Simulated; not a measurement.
# CoF4, PBE +U with spin-orbit coupling: a self-consistent calculation at fixed positions

Program: an electronic-structure code (development build), plane waves with its own PAW datasets. The cell is a known structure type with other elements put in, at an estimated volume. It was generated, and needn't be a real material.

## Input

Lengths are in Å, energies in eV and positions fractional. Keys for the starting density, mixing and convergence are left out.

```yaml
crystal:
  lattice:
    - [0.0, 3.95112, 0.0]
    - [3.95112, 0.0, 0.0]
    - [1.97556, 1.97556, -3.931739]
  atoms:
    - { symbol: Co, position: [0.0, 0.0, 0.0], spin: 3, spin_axis: [0.40959, 0.40959, -0.81515] }
    - { symbol: F, position: [0.5, 0.0, 0.0] }
    - { symbol: F, position: [0.0, 0.5, 0.0] }
    - { symbol: F, position: [0.2277, 0.2277, 0.5446] }
    - { symbol: F, position: [0.7723, 0.7723, 0.4554] }
kpoints:
  mp_grid: { grid: [5, 5, 5], shift: [0.0, 0.0, 0.5] }
magnetization:
  noncollinear: true
  spin_orbit: true
scf:
  occupations: { method: fermi_dirac }
hamiltonian:
  pseudopotentials: { kind: paw_fr }
  xc: pbe
  hubbard:
    sites: [{ species: Co, l: d, u_eff: 2.72 }]
    projectors: all-electron-ortho-atomic
basis:
  ecutwfc: 420
```

## Result

- Free energy: -8354.5125 eV per cell, -1670.9025 eV per atom (its zero depends on the PAW datasets)
- Energy extrapolated to zero smearing: -8354.4944 eV per cell
- Valence electrons: 45
- k-points at the start of the run: 39
- Spin: spinor wavefunctions
- Total spin moment of the cell: about (1.1, 1.1, -2.6) μB

Electrons near each atom are the smooth valence density's integral over a sphere (radii in Å: Co 1.39, F 0.96). The spheres may overlap, only waves up to 11 Å⁻¹ are summed, and the values aren't ionic charges. The spin moments are the program's own, under a smooth weight round each atom that overlaps its neighbours', so an atom can show some of a neighbour's spin and they needn't add up to the total.

| Atom | Electrons | Spin moment (x, y, z), μB |
|---|---|---|
| Co 1 | 17.24 | 0.94, 0.94, -2.12 |
| F 2 | 6.65 | 0.07, 0.07, -0.17 |
| F 3 | 6.65 | 0.07, 0.07, -0.17 |
| F 4 | 6.58 | 0.15, 0.15, -0.33 |
| F 5 | 6.58 | 0.15, 0.15, -0.33 |

Eigenvalues of the Hubbard occupation matrices (spin and orbital together):

- Co 1 3d: 0.18 0.29 0.30 0.39 0.76 0.92 0.99 1.00 1.00 1.00

Long-wave Fourier components of the smooth valence density, as its integral over the cell times exp(-iG·r), in electrons:

| h k l | d, Å | Re | Im |
|---|---|---|---|
| 0 0 1 | 3.932 | 14.1 | 0.00 |
| 0 1 0 | 3.530 | 14.6 | 0.00 |
| 0 1 1 | 3.530 | 14.6 | 0.00 |
| 1 0 0 | 3.530 | 14.6 | 0.00 |
| 1 0 1 | 3.530 | 14.6 | 0.00 |
| 1 1 1 | 2.794 | 11.6 | 0.00 |
| 1 -1 0 | 2.794 | 11.6 | 0.00 |
| 1 1 0 | 2.277 | -7.10 | 0.00 |
| 1 1 2 | 2.277 | -7.09 | 0.00 |
| 1 -1 1 | 2.277 | -7.10 | 0.00 |
| 1 -1 -1 | 2.277 | -7.10 | 0.00 |
| 0 1 2 | 2.184 | 6.53 | 0.00 |
| 0 1 -1 | 2.184 | 6.53 | 0.00 |
| 1 0 2 | 2.184 | 6.53 | 0.00 |

This state isn't known to be the ground state.
